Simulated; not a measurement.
# NiO, r2SCANh: a self-consistent calculation at fixed positions

Program: an electronic-structure code (development build), plane waves with its own PAW datasets. The cell is a known structure type with other elements put in, at an estimated volume. It was generated, and needn't be a real material.

## Input

Lengths are in Å, energies in eV and positions fractional. Keys for the starting density, mixing and convergence are left out.

```yaml
crystal:
  lattice:
    - [0.0, 1.97163, 1.97163]
    - [1.97163, 0.0, 1.97163]
    - [1.97163, 1.97163, 0.0]
  atoms:
    - { symbol: Ni, position: [0.0, 0.0, 0.0], spin: 2.0 }
    - { symbol: O, position: [0.5, 0.5, 0.5] }
kpoints:
  mp_grid: { grid: [8, 8, 8], shift: [0, 0, 0] }
magnetization:
  spin_polarized: true
scf:
  occupations: { method: fermi_dirac }
hamiltonian:
  pseudopotentials: { kind: paw }
  xc: r2scanh
basis:
  ecutwfc: 500
```

## Result

- Free energy: -6412.2162 eV per cell, -3206.1081 eV per atom (its zero depends on the PAW datasets)
- Energy extrapolated to zero smearing: -6412.2162 eV per cell
- Valence electrons: 24
- k-points at the start of the run: 29
- Spin: collinear
- Total spin moment of the cell: about 2.0 μB

Electrons near each atom are the smooth valence density's integral over a sphere (radii in Å: Ni 1.38, O 0.95). The spheres may overlap, only waves up to 11 Å⁻¹ are summed, and the values aren't ionic charges. The spin moments are the program's own, from other spheres that don't overlap.

| Atom | Electrons | Spin moment, μB |
|---|---|---|
| Ni 1 | 18.40 | 1.67 |
| O 2 | 5.95 | 0.28 |

Long-wave Fourier components of the smooth valence density, as its integral over the cell times exp(-iG·r), in electrons:

| h k l | d, Å | Re | Im |
|---|---|---|---|
| 0 0 1 | 2.277 | 7.98 | 0.00 |
| 0 1 0 | 2.277 | 7.98 | 0.00 |
| 1 0 0 | 2.277 | 7.98 | 0.00 |
| 1 1 1 | 2.277 | 7.98 | 0.00 |
| 0 1 1 | 1.972 | 13.4 | 0.00 |
| 1 0 1 | 1.972 | 13.4 | 0.00 |
| 1 1 0 | 1.972 | 13.4 | 0.00 |
| 0 1 -1 | 1.394 | 8.71 | 0.00 |
| 1 0 -1 | 1.394 | 8.71 | 0.00 |
| 1 1 2 | 1.394 | 8.71 | 0.00 |
| 1 2 1 | 1.394 | 8.71 | 0.00 |
| 1 -1 0 | 1.394 | 8.71 | 0.00 |
| 2 1 1 | 1.394 | 8.71 | 0.00 |
| 0 1 2 | 1.189 | 4.62 | 0.00 |

This state isn't known to be the ground state.
